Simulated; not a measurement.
# Al2LuGe2, r2SCAN: a self-consistent calculation at fixed positions

Program: an electronic-structure code (development build), plane waves with its own PAW datasets. The cell matches entry 1537026 of the Crystallography Open Database, at 0.978 times its volume per atom.

## Input

Lengths are in Å, energies in eV and positions fractional. Keys for the starting density, mixing and convergence are left out.

```yaml
crystal:
  lattice:
    - [4.128872, 0.0, 0.0]
    - [-2.064436, 3.575713, 0.0]
    - [0.0, 0.0, 6.565502]
  atoms:
    - { symbol: Al, position: [0.3333, 0.6667, 0.6415] }
    - { symbol: Al, position: [0.6667, 0.3333, 0.3585] }
    - { symbol: Lu, position: [0.0, 0.0, 0.0] }
    - { symbol: Ge, position: [0.3333, 0.6667, 0.25137] }
    - { symbol: Ge, position: [0.6667, 0.3333, 0.74863] }
kpoints:
  mp_grid: { grid: [5, 5, 3], shift: [0.0, 0.0, 0.5] }
magnetization:
  spin_polarized: false
scf:
  occupations: { method: fermi_dirac }
  lower_state_search: "off"
hamiltonian:
  pseudopotentials: { kind: paw }
  xc: r2scan
basis:
  ecutwfc: 500
```

## Result

- Free energy: -24432.4196 eV per cell, -4886.4839 eV per atom (its zero depends on the PAW datasets)
- Energy extrapolated to zero smearing: -24432.3972 eV per cell
- Valence electrons: 59
- k-points at the start of the run: 24
- Spin: not polarised

Electrons near each atom are the smooth valence density's integral over a sphere (radii in Å: Al 1.40, Lu 1.40, Ge 1.40). The spheres may overlap, only waves up to 11 Å⁻¹ are summed, and the values aren't ionic charges.

| Atom | Electrons |
|---|---|
| Al 1 | 2.25 |
| Al 2 | 2.25 |
| Lu 3 | 22.85 |
| Ge 4 | 13.35 |
| Ge 5 | 13.35 |

Long-wave Fourier components of the smooth valence density, as its integral over the cell times exp(-iG·r), in electrons:

| h k l | d, Å | Re | Im |
|---|---|---|---|
| 0 0 1 | 6.566 | 19.8 | 0.00 |
| 0 1 0 | 3.576 | 7.22 | 0.00 |
| 1 0 0 | 3.576 | 7.22 | 0.00 |
| 1 -1 0 | 3.576 | 7.21 | 0.00 |
| 0 0 2 | 3.283 | -2.82 | 0.00 |
| 0 1 1 | 3.140 | 34.6 | 0.00 |
| 0 1 -1 | 3.140 | 1.49 | 0.00 |
| 1 0 1 | 3.140 | 1.49 | 0.00 |
| 1 0 -1 | 3.140 | 34.6 | 0.00 |
| 1 -1 1 | 3.140 | 34.6 | 0.00 |
| 1 -1 -1 | 3.140 | 1.50 | 0.00 |
| 0 1 2 | 2.418 | 23.1 | 0.00 |
| 0 1 -2 | 2.418 | 23.5 | 0.00 |
| 1 0 2 | 2.418 | 23.5 | 0.00 |

This state isn't known to be the ground state.
